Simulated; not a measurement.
# Be6Pt2, PBEsol: a self-consistent calculation at fixed positions

Program: an electronic-structure code (development build), plane waves with its own PAW datasets. The cell is a known structure type with other elements put in, at an estimated volume. It was generated, and needn't be a real material.

## Input

Lengths are in Å, energies in eV and positions fractional. Keys for the starting density, mixing and convergence are left out.

```yaml
crystal:
  lattice:
    - [4.360387, 0.0, 0.0]
    - [0.0, 4.360387, 0.0]
    - [0.0, 0.0, 4.360387]
  atoms:
    - { symbol: Be, position: [0.25, 0.0, 0.5] }
    - { symbol: Be, position: [0.5, 0.75, 0.0] }
    - { symbol: Be, position: [0.75, 0.0, 0.5] }
    - { symbol: Be, position: [0.5, 0.25, 0.0] }
    - { symbol: Be, position: [0.0, 0.5, 0.75] }
    - { symbol: Be, position: [0.0, 0.5, 0.25] }
    - { symbol: Pt, position: [0.0, 0.0, 0.0] }
    - { symbol: Pt, position: [0.5, 0.5, 0.5] }
kpoints:
  mp_grid: { grid: [4, 4, 4], shift: [0.0, 0.0, 0.0] }
magnetization:
  spin_polarized: false
scf:
  occupations: { method: tetrahedron }
  lower_state_search: "off"
hamiltonian:
  pseudopotentials: { kind: paw }
  xc: pbesol
basis:
  ecutwfc: 420
```

## Result

- Free energy: -25312.8386 eV per cell, -3164.1048 eV per atom (its zero depends on the PAW datasets)
- Valence electrons: 48
- k-points at the start of the run: 10
- Spin: not polarised

Electrons near each atom are the smooth valence density's integral over a sphere (radii in Å: Be 1.31, Pt 1.40). The spheres may overlap, only waves up to 11 Å⁻¹ are summed, and the values aren't ionic charges.

| Atom | Electrons |
|---|---|
| Be 1 | 2.20 |
| Be 2 | 2.20 |
| Be 3 | 2.20 |
| Be 4 | 2.20 |
| Be 5 | 2.20 |
| Be 6 | 2.20 |
| Pt 7 | 17.33 |
| Pt 8 | 17.33 |

Long-wave Fourier components of the smooth valence density, as its integral over the cell times exp(-iG·r), in electrons:

| h k l | d, Å | Re | Im |
|---|---|---|---|
| 0 1 1 | 3.083 | 21.0 | 0.00 |
| 0 1 -1 | 3.083 | 21.0 | 0.00 |
| 1 0 1 | 3.083 | 21.0 | 0.00 |
| 1 0 -1 | 3.083 | 21.0 | 0.00 |
| 1 1 0 | 3.083 | 21.0 | 0.00 |
| 1 -1 0 | 3.083 | 21.0 | 0.00 |
| 0 0 2 | 2.180 | 14.8 | 0.00 |
| 0 2 0 | 2.180 | 14.8 | 0.00 |
| 2 0 0 | 2.180 | 14.8 | 0.00 |
| 0 1 2 | 1.950 | 0.08 | 0.00 |
| 0 1 -2 | 1.950 | 0.08 | 0.00 |
| 0 2 1 | 1.950 | -0.08 | 0.00 |
| 0 2 -1 | 1.950 | -0.08 | 0.00 |
| 1 0 2 | 1.950 | -0.08 | 0.00 |

This state isn't known to be the ground state.
